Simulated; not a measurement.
# Cd2Pd2, a composed functional: a self-consistent calculation at fixed positions

Program: an electronic-structure code (development build), plane waves with its own PAW datasets. The cell is a known structure type with other elements put in, at an estimated volume. It was generated, and needn't be a real material.

## Input

Lengths are in Å, energies in eV and positions fractional. Keys for the starting density, mixing and convergence are left out.

```yaml
crystal:
  lattice:
    - [4.56049, 0.0, 0.0]
    - [0.0, 4.56049, 0.0]
    - [0.0, 0.0, 3.721805]
  atoms:
    - { symbol: Cd, position: [0.0, 0.5, 0.5] }
    - { symbol: Cd, position: [0.5, 0.0, 0.5] }
    - { symbol: Pd, position: [0.0, 0.0, 0.0] }
    - { symbol: Pd, position: [0.5, 0.5, 0.0] }
kpoints:
  mp_grid: { grid: [4, 4, 5], shift: [0.5, 0.5, 0.0] }
magnetization:
  spin_polarized: false
scf:
  occupations: { method: fermi_dirac }
  lower_state_search: "off"
hamiltonian:
  pseudopotentials: { kind: paw }
  xc:
    exchange: { pbe: { weight: 1.0, kappa: 0.546, mu: 0.1425 } }
    correlation: pbesol
basis:
  ecutwfc: 420
```

## Result

- Free energy: -30232.7170 eV per cell, -7558.1792 eV per atom (its zero depends on the PAW datasets)
- Energy extrapolated to zero smearing: -30232.6648 eV per cell
- Valence electrons: 76
- k-points at the start of the run: 9
- Spin: not polarised

Electrons near each atom are the smooth valence density's integral over a sphere (radii in Å: Cd 1.40, Pd 1.40). The spheres may overlap, only waves up to 11 Å⁻¹ are summed, and the values aren't ionic charges.

| Atom | Electrons |
|---|---|
| Cd 1 | 18.70 |
| Cd 2 | 18.70 |
| Pd 3 | 17.10 |
| Pd 4 | 17.10 |

Long-wave Fourier components of the smooth valence density, as its integral over the cell times exp(-iG·r), in electrons:

| h k l | d, Å | Re | Im |
|---|---|---|---|
| 0 0 1 | 3.722 | -3.50 | 0.00 |
| 1 1 0 | 3.225 | -3.56 | 0.00 |
| 1 -1 0 | 3.225 | -3.56 | 0.00 |
| 1 1 1 | 2.437 | 41.9 | 0.00 |
| 1 1 -1 | 2.437 | 41.9 | 0.00 |
| 1 -1 1 | 2.437 | 41.9 | 0.00 |
| 1 -1 -1 | 2.437 | 41.9 | 0.00 |
| 0 2 0 | 2.280 | 39.1 | 0.00 |
| 2 0 0 | 2.280 | 39.1 | 0.00 |
| 0 2 1 | 1.944 | -3.64 | 0.00 |
| 0 2 -1 | 1.944 | -3.64 | 0.00 |
| 2 0 1 | 1.944 | -3.64 | 0.00 |
| 2 0 -1 | 1.944 | -3.64 | 0.00 |
| 0 0 2 | 1.861 | 30.0 | 0.00 |

This state isn't known to be the ground state.
